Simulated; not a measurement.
# Rh3B2C, r2SCAN: a self-consistent calculation at fixed positions

Program: an electronic-structure code (development build), plane waves with its own PAW datasets. The cell is a slab in vacuum. It was generated, and needn't be a real material.

## Input

Lengths are in Å, energies in eV and positions fractional. Keys for the starting density, mixing and convergence are left out.

```yaml
crystal:
  lattice:
    - [2.852847, 0.0, 0.0]
    - [0.082886, 4.874185, 0.0]
    - [0.0, 0.0, 20.45226014]
  atoms:
    - { symbol: Rh, position: [0.506039, 0.945444, 0.42374784] }
    - { symbol: Rh, position: [0.491292, 0.457696, 0.41560199] }
    - { symbol: B, position: [0.936391, 0.231001, 0.58439801] }
    - { symbol: B, position: [0.028934, 0.167149, 0.46459865] }
    - { symbol: C, position: [0.007431, 0.706268, 0.52566762] }
    - { symbol: Rh, position: [0.471162, 0.197057, 0.52481003] }
kpoints:
  mp_grid: { grid: [6, 4, 1], shift: [0.0, 0.0, 0.0] }
magnetization:
  spin_polarized: false
scf:
  occupations: { method: fermi_dirac }
  lower_state_search: "off"
hamiltonian:
  pseudopotentials: { kind: paw }
  xc: r2scan
efield:
  axis: 3
  dipole_correction: true
  amplitude: -0.163
basis:
  ecutwfc: 500
```

## Result

- Free energy: -19797.9067 eV per cell, -3299.6511 eV per atom (its zero depends on the PAW datasets)
- Energy extrapolated to zero smearing: -19797.8341 eV per cell
- Valence electrons: 61
- k-points at the start of the run: 14
- Spin: not polarised

Electrons near each atom are the smooth valence density's integral over a sphere (radii in Å: Rh 1.40, B 1.15, C 1.06). The spheres may overlap, only waves up to 11 Å⁻¹ are summed, and the values aren't ionic charges.

| Atom | Electrons |
|---|---|
| Rh 1 | 16.82 |
| Rh 2 | 16.41 |
| B 3 | 2.97 |
| B 4 | 4.08 |
| C 5 | 2.99 |
| Rh 6 | 17.49 |

Long-wave Fourier components of the smooth valence density, as its integral over the cell times exp(-iG·r), in electrons:

| h k l | d, Å | Re | Im |
|---|---|---|---|
| 0 0 1 | 20.452 | -55.3 | -12.2 |
| 0 0 2 | 10.226 | 40.2 | 20.0 |
| 0 0 3 | 6.817 | -20.6 | -21.1 |
| 0 0 4 | 5.113 | 2.17 | 15.3 |
| 0 1 0 | 4.874 | 4.76 | -13.3 |
| 0 1 1 | 4.741 | -2.54 | 13.9 |
| 0 1 -1 | 4.741 | -7.38 | 11.5 |
| 0 1 2 | 4.400 | 0.95 | -12.9 |
| 0 1 -2 | 4.400 | 9.82 | -9.28 |
| 0 0 5 | 4.090 | 10.7 | -4.73 |
| 0 1 3 | 3.965 | 0.16 | 10.6 |
| 0 1 -3 | 3.965 | -11.4 | 7.47 |
| 0 1 4 | 3.528 | -1.17 | -7.67 |
| 0 1 -4 | 3.528 | 11.7 | -6.40 |

This state isn't known to be the ground state.
